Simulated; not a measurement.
# K2O4Cr2, r2SCAN +U: a self-consistent calculation at fixed positions

Program: an electronic-structure code (development build), plane waves with its own PAW datasets. The cell matches entry 1534559 of the Crystallography Open Database, at 0.977 times its volume per atom.

## Input

Lengths are in Å, energies in eV and positions fractional. Keys for the starting density, mixing and convergence are left out.

```yaml
crystal:
  lattice:
    - [1.51039938, -0.87203307, 11.83629102]
    - [-1.51039938, 0.87203307, 5.91814551]
    - [1.51039938, 2.61609921, 0.0]
  atoms:
    - { symbol: K, position: [0.0, 0.0, 0.0] }
    - { symbol: K, position: [0.5, 0.0, 0.5] }
    - { symbol: O, position: [0.2241, 0.2241, 0.0] }
    - { symbol: O, position: [0.7241, 0.2241, 0.5] }
    - { symbol: O, position: [0.2759, 0.7759, 0.5] }
    - { symbol: O, position: [0.7759, 0.7759, 0.0] }
    - { symbol: Cr, position: [0.0, 0.5, 0.5], spin: 3.0 }
    - { symbol: Cr, position: [0.5, 0.5, 0.0], spin: 3.0 }
kpoints:
  mp_grid: { grid: [4, 7, 6], shift: [0.0, 0.0, 0.0] }
magnetization:
  spin_polarized: true
scf:
  occupations: { method: methfessel_paxton, width: 0.049 }
hamiltonian:
  pseudopotentials: { kind: paw }
  xc: r2scan
  hubbard:
    projectors: all-electron-ortho-atomic
    sites: [{ species: Cr, l: d, u: 4.8, j: 0.77 }]
basis:
  ecutwfc: 500
```

## Result

- Free energy: -12127.7882 eV per cell, -1515.9735 eV per atom (its zero depends on the PAW datasets)
- Energy extrapolated to zero smearing: -12127.7882 eV per cell
- Valence electrons: 70
- k-points at the start of the run: 60
- Spin: collinear
- Total spin moment of the cell: about 6.0 μB

Electrons near each atom are the smooth valence density's integral over a sphere (radii in Å: K 1.40, O 0.95, Cr 1.40). The spheres may overlap, only waves up to 11 Å⁻¹ are summed, and the values aren't ionic charges. The spin moments are the program's own, from other spheres that don't overlap.

| Atom | Electrons | Spin moment, μB |
|---|---|---|
| K 1 | 8.00 | 0.00 |
| K 2 | 8.00 | 0.00 |
| O 3 | 5.80 | 0.02 |
| O 4 | 5.80 | 0.02 |
| O 5 | 5.80 | 0.02 |
| O 6 | 5.80 | 0.02 |
| Cr 7 | 13.85 | 2.46 |
| Cr 8 | 13.85 | 2.46 |

Long-wave Fourier components of the smooth valence density, as its integral over the cell times exp(-iG·r), in electrons:

| h k l | d, Å | Re | Im |
|---|---|---|---|
| 2 1 0 | 5.918 | -20.3 | 0.00 |
| 4 2 0 | 2.959 | 17.9 | 0.00 |
| 1 0 1 | 2.588 | -5.34 | 0.00 |
| 1 0 -1 | 2.588 | -5.34 | 0.00 |
| 0 1 0 | 2.588 | -5.34 | 0.00 |
| 1 1 -1 | 2.509 | 9.54 | 0.00 |
| 1 1 1 | 2.509 | 9.54 | 0.00 |
| 2 0 0 | 2.509 | 9.54 | 0.00 |
| 3 1 1 | 2.254 | 33.5 | 0.00 |
| 3 1 -1 | 2.254 | 33.5 | 0.00 |
| 2 2 0 | 2.254 | 33.5 | 0.00 |
| 3 2 -1 | 2.106 | 1.93 | 0.00 |
| 3 2 1 | 2.106 | 1.93 | 0.00 |
| 4 1 0 | 2.106 | 1.93 | 0.00 |

This state isn't known to be the ground state.
